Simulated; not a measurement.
# Y3Ag3Mg3, r2SCAN: a self-consistent calculation at fixed positions

Program: an electronic-structure code (development build), plane waves with its own PAW datasets. The cell is a known structure type with other elements put in, at an estimated volume, with no exact symmetry. It was generated, and needn't be a real material.

## Input

Lengths are in Å, energies in eV and positions fractional. Keys for the starting density, mixing and convergence are left out.

```yaml
crystal:
  lattice:
    - [3.87022113, 6.5802209, 0.01586143]
    - [-3.60421148, 6.4266396, -0.04448506]
    - [0.0325957, -0.00892647, 4.28425256]
  atoms:
    - { symbol: "Y", position: [0.56053, 0.44889, 0.510928] }
    - { symbol: "Y", position: [0.367534, 0.030568, 0.492544] }
    - { symbol: "Y", position: [0.017467, 0.552033, 0.4806] }
    - { symbol: Ag, position: [0.32906, 0.312326, 0.986615] }
    - { symbol: Ag, position: [0.654891, 0.700961, 0.008836] }
    - { symbol: Ag, position: [0.020133, 0.988809, 0.551057] }
    - { symbol: Mg, position: [0.247328, 0.697518, 0.013288] }
    - { symbol: Mg, position: [0.726299, 0.011141, 0.972555] }
    - { symbol: Mg, position: [0.974592, 0.252068, 0.037367] }
kpoints:
  mp_grid: { grid: [3, 3, 4], shift: [0.0, 0.5, 0.5] }
magnetization:
  spin_polarized: false
scf:
  occupations: { method: cold, width: 0.0409 }
  lower_state_search: "off"
hamiltonian:
  pseudopotentials: { kind: paw }
  xc: r2scan
basis:
  ecutwfc: 500
```

## Result

- Free energy: -40171.6284 eV per cell, -4463.5143 eV per atom (its zero depends on the PAW datasets)
- Energy extrapolated to zero smearing: -40171.6274 eV per cell
- Valence electrons: 120
- k-points at the start of the run: 18
- Spin: not polarised

Electrons near each atom are the smooth valence density's integral over a sphere (radii in Å: Y 1.40, Ag 1.40, Mg 1.40). The spheres may overlap, only waves up to 11 Å⁻¹ are summed, and the values aren't ionic charges.

| Atom | Electrons |
|---|---|
| Y 1 | 8.76 |
| Y 2 | 8.84 |
| Y 3 | 8.80 |
| Ag 4 | 18.33 |
| Ag 5 | 18.17 |
| Ag 6 | 18.17 |
| Mg 7 | 9.07 |
| Mg 8 | 8.98 |
| Mg 9 | 9.02 |

Long-wave Fourier components of the smooth valence density, as its integral over the cell times exp(-iG·r), in electrons:

| h k l | d, Å | Re | Im |
|---|---|---|---|
| 1 0 0 | 6.594 | 1.44 | -6.15 |
| 1 1 0 | 6.499 | -1.61 | -0.12 |
| 0 1 0 | 6.364 | 3.11 | -1.09 |
| 0 0 1 | 4.284 | 18.7 | 3.40 |
| 2 1 0 | 3.817 | 30.0 | -4.82 |
| 1 -1 0 | 3.735 | 27.3 | 6.41 |
| 1 2 0 | 3.683 | 21.6 | 3.19 |
| 1 0 1 | 3.611 | -17.8 | 6.44 |
| 1 1 -1 | 3.585 | -15.0 | 0.17 |
| 0 1 -1 | 3.580 | -13.3 | -5.94 |
| 1 0 -1 | 3.574 | -18.0 | 3.61 |
| 1 1 1 | 3.569 | -22.9 | 9.35 |
| 0 1 1 | 3.528 | -11.7 | 5.69 |
| 2 0 0 | 3.297 | 2.51 | -4.20 |

This state isn't known to be the ground state.
